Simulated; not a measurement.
# MoB, a composed functional: a self-consistent calculation at fixed positions

Program: an electronic-structure code (development build), plane waves with its own PAW datasets. The cell is a known structure type with other elements put in, at an estimated volume. It was generated, and needn't be a real material.

## Input

Lengths are in Å, energies in eV and positions fractional. Keys for the starting density, mixing and convergence are left out.

```yaml
crystal:
  lattice:
    - [1.41113884, 2.44416317, 0.0]
    - [-1.41113884, 2.44416317, 0.0]
    - [0.0, 0.0, 2.7487953]
  atoms:
    - { symbol: Mo, position: [0.0, 0.0, 0.0] }
    - { symbol: B, position: [0.6667, 0.6666, 0.5] }
kpoints:
  mp_grid: { grid: [7, 7, 7], shift: [0.0, 0.0, 0.5] }
magnetization:
  spin_polarized: false
scf:
  occupations: { method: fermi_dirac }
  lower_state_search: "off"
hamiltonian:
  pseudopotentials: { kind: paw }
  xc: { exchange: r2scan, correlation: pbesol }
basis:
  ecutwfc: 500
```

## Result

- Free energy: -5131.0119 eV per cell, -2565.5059 eV per atom (its zero depends on the PAW datasets)
- Energy extrapolated to zero smearing: -5130.9891 eV per cell
- Valence electrons: 17
- k-points at the start of the run: 64
- Spin: not polarised

Electrons near each atom are the smooth valence density's integral over a sphere (radii in Å: Mo 1.40, B 1.15). The spheres may overlap, only waves up to 11 Å⁻¹ are summed, and the values aren't ionic charges.

| Atom | Electrons |
|---|---|
| Mo 1 | 13.66 |
| B 2 | 3.65 |

Long-wave Fourier components of the smooth valence density, as the integral over the cell of the density times exp(-iG·r), in electrons:

| h k l | d, Å | Re | Im |
|---|---|---|---|
| 0 0 1 | 2.749 | 5.70 | 0.00 |
| 0 1 0 | 2.444 | 5.57 | 0.90 |
| 1 0 0 | 2.444 | 5.57 | 0.90 |
| 1 1 0 | 2.444 | 5.57 | -0.90 |
| 0 1 1 | 1.827 | 3.78 | -0.29 |
| 0 1 -1 | 1.827 | 3.78 | -0.29 |
| 1 0 1 | 1.827 | 3.78 | -0.29 |
| 1 0 -1 | 1.827 | 3.78 | -0.29 |
| 1 1 1 | 1.827 | 3.78 | 0.29 |
| 1 1 -1 | 1.827 | 3.78 | 0.29 |
| 1 2 0 | 1.411 | 1.85 | 0.00 |
| 1 -1 0 | 1.411 | 1.85 | 0.00 |
| 2 1 0 | 1.411 | 1.85 | 0.00 |
| 0 0 2 | 1.374 | 1.58 | 0.00 |

This state isn't known to be the ground state.
